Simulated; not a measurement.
# Ba2H2Si2Ga2S6Mg2Os, PBE: a self-consistent calculation at fixed positions

Program: an electronic-structure code (development build), plane waves with its own PAW datasets. The cell is a stack of two films. It was generated, and needn't be a real material.

## Input

Lengths are in Å, energies in eV and positions fractional. Keys for the starting density, mixing and convergence are left out.

```yaml
crystal:
  lattice:
    - [4.82669, -0.004293, 0.004151]
    - [2.417062, -3.917182, -0.073961]
    - [0.012565, 0.265792, 14.040677]
  atoms:
    - { symbol: Ba, position: [0.278318, 0.608856, 0.095988] }
    - { symbol: Ba, position: [0.302636, 0.620599, 0.417461] }
    - { symbol: H, position: [0.610115, 0.946043, 0.051919] }
    - { symbol: H, position: [0.630832, 0.902872, 0.380747] }
    - { symbol: Si, position: [0.912281, 0.299781, 0.243487] }
    - { symbol: Si, position: [0.97178, 0.252818, 0.560115] }
    - { symbol: Ga, position: [0.615077, 0.921314, 0.268302] }
    - { symbol: Ga, position: [0.592171, 0.959287, 0.59401] }
    - { symbol: S, position: [0.102462, 0.947475, 0.895245] }
    - { symbol: S, position: [0.618567, 0.429335, 0.898052] }
    - { symbol: S, position: [0.468422, 0.234246, 0.736886] }
    - { symbol: S, position: [0.980761, 0.772396, 0.740413] }
    - { symbol: S, position: [0.946038, 0.255837, 0.741075] }
    - { symbol: S, position: [0.620352, 0.927303, 0.902931] }
    - { symbol: Mg, position: [0.131268, 0.410846, 0.908729] }
    - { symbol: Mg, position: [0.466228, 0.726171, 0.737669] }
    - { symbol: Os, position: [0.788451, 0.11162, 0.821175] }
kpoints:
  mp_grid: { grid: [5, 5, 2], shift: [0.5, 0.5, 0.0] }
magnetization:
  spin_polarized: false
scf:
  occupations: { method: fermi_dirac }
  lower_state_search: "off"
hamiltonian:
  pseudopotentials: { kind: paw }
  xc: pbe
basis:
  ecutwfc: 420
```

## Result

- Free energy: -41356.7167 eV per cell, -2432.7480 eV per atom (its zero depends on the PAW datasets)
- Energy extrapolated to zero smearing: -41356.6134 eV per cell
- Valence electrons: 128
- k-points at the start of the run: 26
- Spin: not polarised

Electrons near each atom are the smooth valence density's integral over a sphere (radii in Å: Ba 1.40, H 0.66, Si 1.40, Ga 1.40, S 1.32, Mg 1.40, Os 1.40). The spheres may overlap, only waves up to 11 Å⁻¹ are summed, and the values aren't ionic charges.

| Atom | Electrons |
|---|---|
| Ba 1 | 7.42 |
| Ba 2 | 7.39 |
| H 3 | 0.60 |
| H 4 | 0.69 |
| Si 5 | 3.10 |
| Si 6 | 3.09 |
| Ga 7 | 12.13 |
| Ga 8 | 12.23 |
| S 9 | 8.11 |
| S 10 | 8.50 |
| S 11 | 7.35 |
| S 12 | 7.82 |
| S 13 | 8.00 |
| S 14 | 6.91 |
| Mg 15 | 10.03 |
| Mg 16 | 10.26 |
| Os 17 | 21.12 |

Long-wave Fourier components of the smooth valence density, as its integral over the cell times exp(-iG·r), in electrons:

| h k l | d, Å | Re | Im |
|---|---|---|---|
| 0 0 1 | 14.033 | 11.4 | 37.6 |
| 0 0 2 | 7.016 | -25.2 | 19.7 |
| 0 0 3 | 4.678 | -9.16 | 8.87 |
| 1 1 0 | 4.112 | -3.71 | 12.1 |
| 1 0 0 | 4.105 | -15.3 | 12.7 |
| 1 1 -1 | 3.966 | 8.52 | -6.41 |
| 1 0 1 | 3.963 | 3.16 | 0.37 |
| 1 1 1 | 3.926 | 8.07 | 13.4 |
| 1 0 -1 | 3.917 | 18.7 | -6.92 |
| 0 1 0 | 3.913 | 17.4 | 5.00 |
| 0 1 -1 | 3.807 | -18.0 | -13.5 |
| 0 1 1 | 3.732 | 1.75 | -1.69 |
| 1 0 2 | 3.577 | 3.68 | -5.64 |
| 1 1 -2 | 3.576 | 1.75 | -6.73 |

This state isn't known to be the ground state.
